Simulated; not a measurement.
# Fe8Ho4, PBE: a self-consistent calculation at fixed positions

Program: an electronic-structure code (development build), plane waves with its own PAW datasets. The cell matches entry 1541031 of the Crystallography Open Database, at 1.008 times its volume per atom.

## Input

Lengths are in Å, energies in eV and positions fractional. Keys for the starting density, mixing and convergence are left out.

```yaml
crystal:
  lattice:
    - [3.67612519, 3.67612519, 7.35225038]
    - [7.35225038, 3.67612519, 3.67612519]
    - [3.67612519, 7.35225038, 3.67612519]
  atoms:
    - { symbol: Fe, position: [0.3125, 0.3125, 0.3125], spin: 4.0 }
    - { symbol: Fe, position: [0.8125, 0.8125, 0.8125], spin: 4.0 }
    - { symbol: Fe, position: [0.0625, 0.5625, 0.0625], spin: 4.0 }
    - { symbol: Fe, position: [0.5625, 0.0625, 0.5625], spin: 4.0 }
    - { symbol: Fe, position: [0.0625, 0.5625, 0.5625], spin: 4.0 }
    - { symbol: Fe, position: [0.5625, 0.0625, 0.0625], spin: 4.0 }
    - { symbol: Fe, position: [0.0625, 0.0625, 0.5625], spin: 4.0 }
    - { symbol: Fe, position: [0.5625, 0.5625, 0.0625], spin: 4.0 }
    - { symbol: Ho, position: [0.0, 0.0, 0.0], spin: 4.0 }
    - { symbol: Ho, position: [0.5, 0.5, 0.5], spin: 4.0 }
    - { symbol: Ho, position: [0.125, 0.125, 0.125], spin: 4.0 }
    - { symbol: Ho, position: [0.625, 0.625, 0.625], spin: 4.0 }
kpoints:
  mp_grid: { grid: [4, 4, 4], shift: [0.0, 0.0, 0.0] }
magnetization:
  spin_polarized: true
scf:
  occupations: { method: cold, width: 0.0787 }
hamiltonian:
  pseudopotentials: { kind: paw }
  xc: pbe
basis:
  ecutwfc: 420
```

## Result

- Free energy: -81120.8765 eV per cell, -6760.0730 eV per atom (its zero depends on the PAW datasets)
- Energy extrapolated to zero smearing: -81120.8782 eV per cell
- Valence electrons: 212
- k-points at the start of the run: 36 (the crystal's symmetry wasn't imposed)
- Spin: collinear

Electrons near each atom are the smooth valence density's integral over a sphere (radii in Å: Fe 1.40, Ho 1.40). The spheres may overlap, only waves up to 11 Å⁻¹ are summed, and the values aren't ionic charges. The spin moments are the program's own, from other spheres that don't overlap.

| Atom | Electrons | Spin moment, μB |
|---|---|---|
| Fe 1 | 15.65 | 2.20 |
| Fe 2 | 15.65 | 2.20 |
| Fe 3 | 15.65 | 2.18 |
| Fe 4 | 15.65 | 2.18 |
| Fe 5 | 15.65 | 2.17 |
| Fe 6 | 15.65 | 2.17 |
| Fe 7 | 15.65 | 2.17 |
| Fe 8 | 15.65 | 2.17 |
| Ho 9 | 19.00 | 3.52 |
| Ho 10 | 19.00 | 3.52 |
| Ho 11 | 19.00 | 3.52 |
| Ho 12 | 19.00 | 3.52 |

Long-wave Fourier components of the smooth valence density, as its integral over the cell times exp(-iG·r), in electrons:

| h k l | d, Å | Re | Im |
|---|---|---|---|
| 1 0 1 | 4.245 | -5.14 | 5.14 |
| 1 1 0 | 4.245 | -5.14 | 5.14 |
| 2 2 2 | 4.245 | -5.14 | -5.14 |
| 0 1 1 | 4.245 | -5.14 | 5.14 |
| 3 3 2 | 2.599 | 48.3 | 0.00 |
| 0 1 -1 | 2.599 | 48.3 | 0.00 |
| 1 0 -1 | 2.599 | 48.3 | 0.00 |
| 1 -1 0 | 2.599 | 48.3 | 0.00 |
| 2 3 3 | 2.599 | 48.3 | 0.00 |
| 3 2 3 | 2.599 | 48.3 | 0.00 |
| 0 0 2 | 2.217 | 46.9 | -46.9 |
| 0 2 0 | 2.217 | 46.9 | -46.9 |
| 1 2 3 | 2.217 | 46.9 | 46.9 |
| 1 3 2 | 2.217 | 46.9 | 46.9 |

This state isn't known to be the ground state. An open f shell has many self-consistent states, and a run often ends in a higher one.
